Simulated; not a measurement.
# Sn3Rh3Tm3, PBE: a self-consistent calculation at fixed positions

Program: an electronic-structure code (development build), plane waves with its own PAW datasets. The cell is a slab in vacuum. It was generated, and needn't be a real material.

## Input

Lengths are in Å, energies in eV and positions fractional. Keys for the starting density, mixing and convergence are left out.

```yaml
crystal:
  lattice:
    - [7.574645, 0.0, 0.0]
    - [0.028612, 3.645209, 0.0]
    - [0.0, 0.0, 21.82196782]
  atoms:
    - { symbol: Sn, position: [0.572022, 0.504449, 0.52775129] }
    - { symbol: Sn, position: [0.080307, 0.460954, 0.38951574] }
    - { symbol: Sn, position: [0.178833, 0.538564, 0.60802979] }
    - { symbol: Rh, position: [0.434819, 0.487859, 0.40973] }
    - { symbol: Rh, position: [0.947159, 0.468766, 0.51281096] }
    - { symbol: Tm, position: [0.749551, 0.943244, 0.42841779] }
    - { symbol: Tm, position: [0.228841, 0.011945, 0.48543058] }
    - { symbol: Tm, position: [0.845791, 0.028742, 0.60276178] }
    - { symbol: Rh, position: [0.453512, 0.068706, 0.61048426] }
kpoints:
  mp_grid: { grid: [3, 5, 1], shift: [0.0, 0.0, 0.0] }
magnetization:
  spin_polarized: false
scf:
  occupations: { method: fermi_dirac }
  lower_state_search: "off"
hamiltonian:
  pseudopotentials: { kind: paw }
  xc: pbe
efield:
  axis: 3
  dipole_correction: true
basis:
  ecutwfc: 420
```

## Result

- Free energy: -76017.5256 eV per cell, -8446.3917 eV per atom (its zero depends on the PAW datasets)
- Energy extrapolated to zero smearing: -76016.9190 eV per cell
- Valence electrons: 162
- k-points at the start of the run: 8
- Spin: not polarised

Electrons near each atom are the smooth valence density's integral over a sphere (radii in Å: Sn 1.40, Rh 1.40, Tm 1.40). The spheres may overlap, only waves up to 11 Å⁻¹ are summed, and the values aren't ionic charges.

| Atom | Electrons |
|---|---|
| Sn 1 | 12.42 |
| Sn 2 | 12.29 |
| Sn 3 | 12.33 |
| Rh 4 | 16.14 |
| Rh 5 | 16.40 |
| Tm 6 | 20.91 |
| Tm 7 | 21.02 |
| Tm 8 | 21.00 |
| Rh 9 | 16.17 |

Long-wave Fourier components of the smooth valence density, as the integral over the cell of the density times exp(-iG·r), in electrons:

| h k l | d, Å | Re | Im |
|---|---|---|---|
| 0 0 1 | 21.822 | -140 | 7.02 |
| 0 0 2 | 10.911 | 85.5 | -8.27 |
| 1 0 0 | 7.574 | 5.31 | -0.12 |
| 0 0 3 | 7.274 | -22.2 | 1.82 |
| 1 0 1 | 7.156 | -6.76 | 0.35 |
| 1 0 -1 | 7.156 | -3.19 | -1.02 |
| 1 0 2 | 6.222 | 7.19 | -1.69 |
| 1 0 -2 | 6.222 | 1.57 | 3.05 |
| 0 0 4 | 5.455 | -24.3 | 9.26 |
| 1 0 3 | 5.247 | -7.11 | 5.96 |
| 1 0 -3 | 5.247 | -1.72 | -3.66 |
| 1 0 4 | 4.427 | 7.38 | -12.7 |
| 1 0 -4 | 4.427 | 3.93 | 0.08 |
| 0 0 5 | 4.364 | 40.3 | -18.8 |

This state isn't known to be the ground state. Spin polarisation was switched off, and a magnetic state may lie much lower.
